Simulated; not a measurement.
# Lu2H4, a composed functional: a self-consistent calculation at fixed positions

Program: an electronic-structure code (development build), plane waves with its own PAW datasets. The cell is strained, with displaced atoms. It was generated, and needn't be a real material.

## Input

Lengths are in Å, energies in eV and positions fractional. Keys for the starting density, mixing and convergence are left out.

```yaml
crystal:
  lattice:
    - [-4.976199, 2.579008, 2.53068]
    - [2.494163, -0.012713, 2.555519]
    - [2.484199, 2.573958, -0.00275]
  atoms:
    - { symbol: Lu, position: [0.983967, 0.00529, 0.980838] }
    - { symbol: Lu, position: [0.497568, 0.475206, 0.508503] }
    - { symbol: H, position: [0.120693, 0.391672, 0.311751] }
    - { symbol: H, position: [0.616653, 0.884864, 0.900144] }
    - { symbol: H, position: [0.385608, 0.088617, 0.189407] }
    - { symbol: H, position: [0.887947, 0.630616, 0.635994] }
kpoints:
  mp_grid: { grid: [3, 6, 6], shift: [0.5, 0.0, 0.5] }
magnetization:
  spin_polarized: false
scf:
  occupations: { method: gaussian, width: 0.0415 }
  lower_state_search: "off"
hamiltonian:
  pseudopotentials: { kind: paw }
  xc: { exchange: r2scan, correlation: pbe }
basis:
  ecutwfc: 500
```

## Result

- Free energy: -29551.6132 eV per cell, -4925.2689 eV per atom (its zero depends on the PAW datasets)
- Energy extrapolated to zero smearing: -29551.6124 eV per cell
- Valence electrons: 54
- k-points at the start of the run: 54
- Spin: not polarised

Electrons near each atom are the smooth valence density's integral over a sphere (radii in Å: Lu 1.40, H 0.66). The spheres may overlap, only waves up to 11 Å⁻¹ are summed, and the values aren't ionic charges.

| Atom | Electrons |
|---|---|
| Lu 1 | 22.89 |
| Lu 2 | 22.90 |
| H 3 | 0.70 |
| H 4 | 0.72 |
| H 5 | 0.71 |
| H 6 | 0.72 |

Long-wave Fourier components of the smooth valence density, as its integral over the cell times exp(-iG·r), in electrons:

| h k l | d, Å | Re | Im |
|---|---|---|---|
| 1 0 0 | 5.848 | -0.12 | 1.88 |
| 0 0 1 | 3.097 | 0.01 | 2.60 |
| 0 1 0 | 3.082 | 0.32 | -3.13 |
| 1 -1 -1 | 3.016 | -0.18 | 2.06 |
| 1 -1 0 | 2.945 | 33.1 | -0.09 |
| 1 0 -1 | 2.929 | 34.1 | 0.80 |
| 0 1 1 | 2.925 | 33.3 | 3.16 |
| 2 0 0 | 2.924 | 33.7 | 3.89 |
| 1 0 1 | 2.578 | 28.3 | 3.05 |
| 1 1 0 | 2.550 | 28.1 | 3.72 |
| 2 -1 -1 | 2.489 | 27.8 | 0.60 |
| 1 1 1 | 2.342 | -0.36 | 1.23 |
| 2 -1 0 | 2.332 | -0.15 | 5.22 |
| 2 0 -1 | 2.310 | 0.10 | -0.49 |

This state isn't known to be the ground state.
